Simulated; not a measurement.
# O, a composed functional: a self-consistent calculation at fixed positions

Program: an electronic-structure code (development build), plane waves with its own PAW datasets. The cell is a known structure type with other elements put in, at an estimated volume. It was generated, and needn't be a real material.

## Input

Lengths are in Å, energies in eV and positions fractional. Keys for the starting density, mixing and convergence are left out.

```yaml
crystal:
  lattice:
    - [-1.226976, 1.226976, 1.226976]
    - [1.226976, -1.226976, 1.226976]
    - [1.226976, 1.226976, -1.226976]
  atoms:
    - { symbol: O, position: [0.0, 0.0, 0.0] }
kpoints:
  mp_grid: { grid: [6, 6, 6], shift: [0, 0, 0] }
magnetization:
  spin_polarized: false
scf:
  occupations: { method: methfessel_paxton, width: 0.1112 }
hamiltonian:
  pseudopotentials: { kind: paw }
  xc:
    exchange: pbe
    correlation: pbe
    exx: { coeff: 0.284, omega: 0.175 }
basis:
  ecutwfc: 420
```

## Result

The hybrid ran on the mesh above. Its free energy and density were then corrected to a 10×10×10 mesh, by adding the change that a PBE run showed between the two meshes.

- Free energy: -560.6690 eV per cell, -560.6690 eV per atom (its zero depends on the PAW datasets)
- Valence electrons: 6
- k-points at the start of the run: 16
- Spin: not polarised

Electrons near each atom are the smooth valence density's integral over a sphere (radii in Å: O 0.95). The spheres may overlap, only waves up to 11 Å⁻¹ are summed, and the values aren't ionic charges.

| Atom | Electrons |
|---|---|
| O 1 | 5.13 |

Long-wave Fourier components of the smooth valence density, as its integral over the cell times exp(-iG·r), in electrons:

| h k l | d, Å | Re | Im |
|---|---|---|---|
| 0 0 1 | 1.735 | 2.27 | 0.00 |
| 0 1 0 | 1.735 | 2.27 | 0.00 |
| 0 1 -1 | 1.735 | 2.27 | 0.00 |
| 1 0 0 | 1.735 | 2.27 | 0.00 |
| 1 0 -1 | 1.735 | 2.27 | 0.00 |
| 1 -1 0 | 1.735 | 2.27 | 0.00 |
| 1 1 -1 | 1.227 | 1.02 | 0.00 |
| 1 -1 1 | 1.227 | 1.02 | 0.00 |
| 1 -1 -1 | 1.227 | 1.02 | 0.00 |
| 0 1 1 | 1.002 | 0.52 | 0.00 |
| 0 1 -2 | 1.002 | 0.52 | 0.00 |
| 0 2 -1 | 1.002 | 0.52 | 0.00 |
| 1 0 1 | 1.002 | 0.52 | 0.00 |
| 1 0 -2 | 1.002 | 0.52 | 0.00 |

This state isn't known to be the ground state.
